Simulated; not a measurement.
# NaMnRb2F6, r2SCAN: a self-consistent calculation at fixed positions

Program: an electronic-structure code (development build), plane waves with its own PAW datasets. The cell is a known structure type with other elements put in, at an estimated volume. It was generated, and needn't be a real material.

## Input

Lengths are in Å, energies in eV and positions fractional. Keys for the starting density, mixing and convergence are left out.

```yaml
crystal:
  lattice:
    - [0.0, 4.2346372, 4.2346372]
    - [4.2346372, 0.0, 4.2346372]
    - [4.2346372, 4.2346372, 0.0]
  atoms:
    - { symbol: Na, position: [0.5, 0.5, 0.5] }
    - { symbol: Mn, position: [0.0, 0.0, 0.0] }
    - { symbol: Rb, position: [0.25, 0.25, 0.25] }
    - { symbol: Rb, position: [0.75, 0.75, 0.75] }
    - { symbol: F, position: [0.766, 0.234, 0.234] }
    - { symbol: F, position: [0.234, 0.766, 0.234] }
    - { symbol: F, position: [0.234, 0.766, 0.766] }
    - { symbol: F, position: [0.766, 0.234, 0.766] }
    - { symbol: F, position: [0.234, 0.234, 0.766] }
    - { symbol: F, position: [0.766, 0.766, 0.234] }
kpoints:
  mp_grid: { grid: [4, 4, 4], shift: [0.0, 0.0, 0.0] }
magnetization:
  spin_polarized: false
scf:
  occupations: { method: fermi_dirac, width: 0.0182 }
  lower_state_search: "off"
hamiltonian:
  pseudopotentials: { kind: paw }
  xc: r2scan
basis:
  ecutwfc: 500
```

## Result

- Free energy: -16817.0765 eV per cell, -1681.7077 eV per atom (its zero depends on the PAW datasets)
- Energy extrapolated to zero smearing: -16817.0497 eV per cell
- Valence electrons: 84
- k-points at the start of the run: 8
- Spin: not polarised

Electrons near each atom are the smooth valence density's integral over a sphere (radii in Å: Na 1.40, Mn 1.40, Rb 1.40, F 0.96). The spheres may overlap, only waves up to 11 Å⁻¹ are summed, and the values aren't ionic charges.

| Atom | Electrons |
|---|---|
| Na 1 | 8.46 |
| Mn 2 | 14.79 |
| Rb 3 | 7.46 |
| Rb 4 | 7.46 |
| F 5 | 6.72 |
| F 6 | 6.72 |
| F 7 | 6.72 |
| F 8 | 6.72 |
| F 9 | 6.72 |
| F 10 | 6.72 |

Long-wave Fourier components of the smooth valence density, as the integral over the cell of the density times exp(-iG·r), in electrons:

| h k l | d, Å | Re | Im |
|---|---|---|---|
| 0 0 1 | 4.890 | 8.69 | 0.00 |
| 0 1 0 | 4.890 | 8.69 | 0.00 |
| 1 0 0 | 4.890 | 8.69 | 0.00 |
| 1 1 1 | 4.890 | 8.69 | 0.00 |
| 0 1 1 | 4.235 | 20.5 | 0.00 |
| 1 0 1 | 4.235 | 20.5 | 0.00 |
| 1 1 0 | 4.235 | 20.5 | 0.00 |
| 0 1 -1 | 2.994 | 14.6 | 0.00 |
| 1 0 -1 | 2.994 | 14.6 | 0.00 |
| 1 1 2 | 2.994 | 14.6 | 0.00 |
| 1 2 1 | 2.994 | 14.6 | 0.00 |
| 1 -1 0 | 2.994 | 14.6 | 0.00 |
| 2 1 1 | 2.994 | 14.6 | 0.00 |
| 0 1 2 | 2.554 | 2.02 | 0.00 |

This state isn't known to be the ground state. Spin polarisation was switched off, and a magnetic state may lie much lower.
